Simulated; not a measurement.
# Mn2Nb, PBE0: a self-consistent calculation at fixed positions

Program: an electronic-structure code (development build), plane waves with its own PAW datasets. The cell is a known structure type with other elements put in, at an estimated volume. It was generated, and needn't be a real material.

## Input

Lengths are in Å, energies in eV and positions fractional. Keys for the starting density, mixing and convergence are left out.

```yaml
crystal:
  lattice:
    - [0.0, 3.26349792, 0.0]
    - [3.26349792, 0.0, 0.0]
    - [1.63174896, 1.63174896, -4.10519131]
  atoms:
    - { symbol: Mn, position: [0.333, 0.333, 0.334] }
    - { symbol: Mn, position: [0.667, 0.667, 0.666] }
    - { symbol: Nb, position: [0.0, 0.0, 0.0] }
kpoints:
  mp_grid: { grid: [4, 4, 3], shift: [0, 0, 0] }
magnetization:
  spin_polarized: false
scf:
  occupations: { method: gaussian, width: 0.0102 }
hamiltonian:
  pseudopotentials: { kind: paw }
  xc: pbe0
basis:
  ecutwfc: 420
```

## Result

The hybrid ran on the mesh above. Its free energy and density were then corrected to a 6×6×5 mesh, by adding the change that a PBE run showed between the two meshes.

- Free energy: -12345.5525 eV per cell, -4115.1842 eV per atom (its zero depends on the PAW datasets)
- Valence electrons: 43
- k-points at the start of the run: 17
- Spin: not polarised

Electrons near each atom are the smooth valence density's integral over a sphere (radii in Å: Mn 1.40, Nb 1.40). The spheres may overlap, only waves up to 11 Å⁻¹ are summed, and the values aren't ionic charges.

| Atom | Electrons |
|---|---|
| Mn 1 | 14.70 |
| Mn 2 | 14.70 |
| Nb 3 | 11.42 |

Long-wave Fourier components of the smooth valence density, as its integral over the cell times exp(-iG·r), in electrons:

| h k l | d, Å | Re | Im |
|---|---|---|---|
| 0 0 1 | 4.105 | -3.28 | 0.00 |
| 0 1 0 | 3.033 | -3.66 | 0.00 |
| 0 1 1 | 3.033 | -3.65 | 0.00 |
| 1 0 0 | 3.033 | -3.66 | 0.00 |
| 1 0 1 | 3.033 | -3.65 | 0.00 |
| 1 1 1 | 2.308 | 21.7 | 0.00 |
| 1 -1 0 | 2.308 | 21.7 | 0.00 |
| 0 1 2 | 2.097 | 19.5 | 0.00 |
| 0 1 -1 | 2.097 | 19.5 | 0.00 |
| 1 0 2 | 2.097 | 19.5 | 0.00 |
| 1 0 -1 | 2.097 | 19.5 | 0.00 |
| 0 0 2 | 2.053 | -3.66 | 0.00 |
| 1 1 0 | 2.012 | -3.75 | 0.00 |
| 1 1 2 | 2.012 | -3.80 | 0.00 |

This state isn't known to be the ground state.
